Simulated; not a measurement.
# C2TmNi2, RPBE: a self-consistent calculation at fixed positions

Program: an electronic-structure code (development build), plane waves with its own PAW datasets. The cell is a known structure type with other elements put in, then strained and with its atoms displaced. It was generated, and needn't be a real material.

## Input

Lengths are in Å, energies in eV and positions fractional. Keys for the starting density, mixing and convergence are left out.

```yaml
crystal:
  lattice:
    - [-0.002026, 3.591163, -0.002151]
    - [3.583264, -0.002026, 0.036921]
    - [1.741682, 1.797419, -4.80186]
  atoms:
    - { symbol: C, position: [0.273428, 0.298594, 0.2825] }
    - { symbol: C, position: [0.640564, 0.644154, 0.736075] }
    - { symbol: Tm, position: [0.949876, 0.90663, 0.03712] }
    - { symbol: Ni, position: [0.680381, 0.289224, 0.532482] }
    - { symbol: Ni, position: [0.24823, 0.778056, 0.557381] }
kpoints:
  mp_grid: { grid: [5, 5, 4], shift: [0.5, 0.0, 0.5] }
magnetization:
  spin_polarized: false
scf:
  occupations: { method: methfessel_paxton, width: 0.0271 }
  lower_state_search: "off"
hamiltonian:
  pseudopotentials: { kind: paw }
  xc: rpbe
basis:
  ecutwfc: 420
```

## Result

- Free energy: -25115.0213 eV per cell, -5023.0043 eV per atom (its zero depends on the PAW datasets)
- Energy extrapolated to zero smearing: -25115.0211 eV per cell
- Valence electrons: 67
- k-points at the start of the run: 50
- Spin: not polarised

Electrons near each atom are the smooth valence density's integral over a sphere (radii in Å: C 1.06, Tm 1.40, Ni 1.38). The spheres may overlap, only waves up to 11 Å⁻¹ are summed, and the values aren't ionic charges.

| Atom | Electrons |
|---|---|
| C 1 | 3.49 |
| C 2 | 3.67 |
| Tm 3 | 20.91 |
| Ni 4 | 18.15 |
| Ni 5 | 18.28 |

Long-wave Fourier components of the smooth valence density, as its integral over the cell times exp(-iG·r), in electrons:

| h k l | d, Å | Re | Im |
|---|---|---|---|
| 0 0 1 | 4.819 | -12.7 | 4.43 |
| 0 1 0 | 3.381 | 10.6 | 9.14 |
| 1 0 1 | 3.366 | 20.6 | -0.04 |
| 1 0 0 | 3.364 | 8.01 | 3.27 |
| 0 1 1 | 3.336 | 10.4 | 5.92 |
| 1 -1 0 | 2.538 | -4.43 | -13.7 |
| 1 1 1 | 2.535 | -9.03 | 16.5 |
| 0 1 -1 | 2.416 | 15.2 | 10.9 |
| 0 0 2 | 2.409 | 28.8 | -18.4 |
| 1 0 2 | 2.396 | 7.33 | 1.18 |
| 1 0 -1 | 2.393 | 17.5 | 9.68 |
| 0 1 2 | 2.368 | 17.6 | -0.26 |
| 1 -1 1 | 2.260 | 32.7 | -2.91 |
| 1 1 0 | 2.256 | 29.0 | 9.59 |

This state isn't known to be the ground state.
